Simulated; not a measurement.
# Ca2CuO3, r2SCAN +U: a self-consistent calculation at fixed positions

Program: an electronic-structure code (development build), plane waves with its own PAW datasets. The cell is strained, with displaced atoms. It was generated, and needn't be a real material.

## Input

Lengths are in Å, energies in eV and positions fractional. Keys for the starting density, mixing and convergence are left out.

```yaml
crystal:
  lattice:
    - [0.015997, 0.00719, 3.199122]
    - [0.00304, -3.691765, -0.008337]
    - [5.941064, 1.837365, -1.565354]
  atoms:
    - { symbol: Ca, position: [0.702899, 0.132665, 0.306611] }
    - { symbol: Ca, position: [0.366785, 0.860247, 0.669822] }
    - { symbol: Cu, position: [0.009459, 0.486341, 0.01378] }
    - { symbol: O, position: [0.891766, 0.277389, 0.662292] }
    - { symbol: O, position: [0.21978, 0.664459, 0.352212] }
    - { symbol: O, position: [0.987539, 0.027016, 0.966257] }
kpoints:
  mp_grid: { grid: [6, 5, 3], shift: [0.0, 0.5, 0.5] }
magnetization:
  spin_polarized: true
scf:
  occupations: { method: fermi_dirac }
hamiltonian:
  pseudopotentials: { kind: paw }
  xc: r2scan
  hubbard:
    projectors: all-electron-ortho-atomic
    sites: [{ species: Cu, l: d, u: 3.82, j: 0.44 }]
basis:
  ecutwfc: 500
```

## Result

- Free energy: -11983.9577 eV per cell, -1997.3263 eV per atom (its zero depends on the PAW datasets)
- Energy extrapolated to zero smearing: -11983.9566 eV per cell
- Valence electrons: 57
- k-points at the start of the run: 46
- Spin: collinear
- Total spin moment of the cell: about 1.0 μB

Electrons near each atom are the smooth valence density's integral over a sphere (radii in Å: Ca 1.40, Cu 1.40, O 0.95). The spheres may overlap, only waves up to 11 Å⁻¹ are summed, and the values aren't ionic charges. The spin moments are the program's own, from other spheres that don't overlap.

| Atom | Electrons | Spin moment, μB |
|---|---|---|
| Ca 1 | 8.73 | 0.00 |
| Ca 2 | 9.17 | 0.01 |
| Cu 3 | 19.62 | 0.56 |
| O 4 | 5.74 | 0.15 |
| O 5 | 5.79 | 0.11 |
| O 6 | 5.88 | 0.12 |

Eigenvalues of the Hubbard occupation matrices (spin up; spin down):

- Cu 3 3d: 0.97 0.99 0.99 0.99 1.00; 0.47 0.97 0.99 0.99 1.00

Long-wave Fourier components of the smooth valence density, as its integral over the cell times exp(-iG·r), in electrons:

| h k l | d, Å | Re | Im |
|---|---|---|---|
| 0 0 1 | 5.950 | 9.62 | -0.44 |
| 0 1 0 | 3.528 | -5.39 | -2.58 |
| 0 1 -1 | 3.524 | -10.9 | -6.14 |
| 1 0 0 | 3.097 | 18.1 | -0.93 |
| 1 0 -1 | 3.082 | 16.4 | 0.61 |
| 0 0 2 | 2.975 | 7.67 | -1.50 |
| 0 1 1 | 2.705 | -11.2 | 0.40 |
| 0 1 -2 | 2.700 | -11.8 | -2.35 |
| 1 0 1 | 2.502 | 19.0 | 0.85 |
| 1 0 -2 | 2.478 | 17.9 | -1.12 |
| 1 -1 0 | 2.423 | -24.5 | 8.83 |
| 1 1 -1 | 2.412 | -25.6 | 0.81 |
| 1 -1 1 | 2.249 | -1.56 | 2.01 |
| 1 1 0 | 2.242 | -1.68 | -1.92 |

This state isn't known to be the ground state.
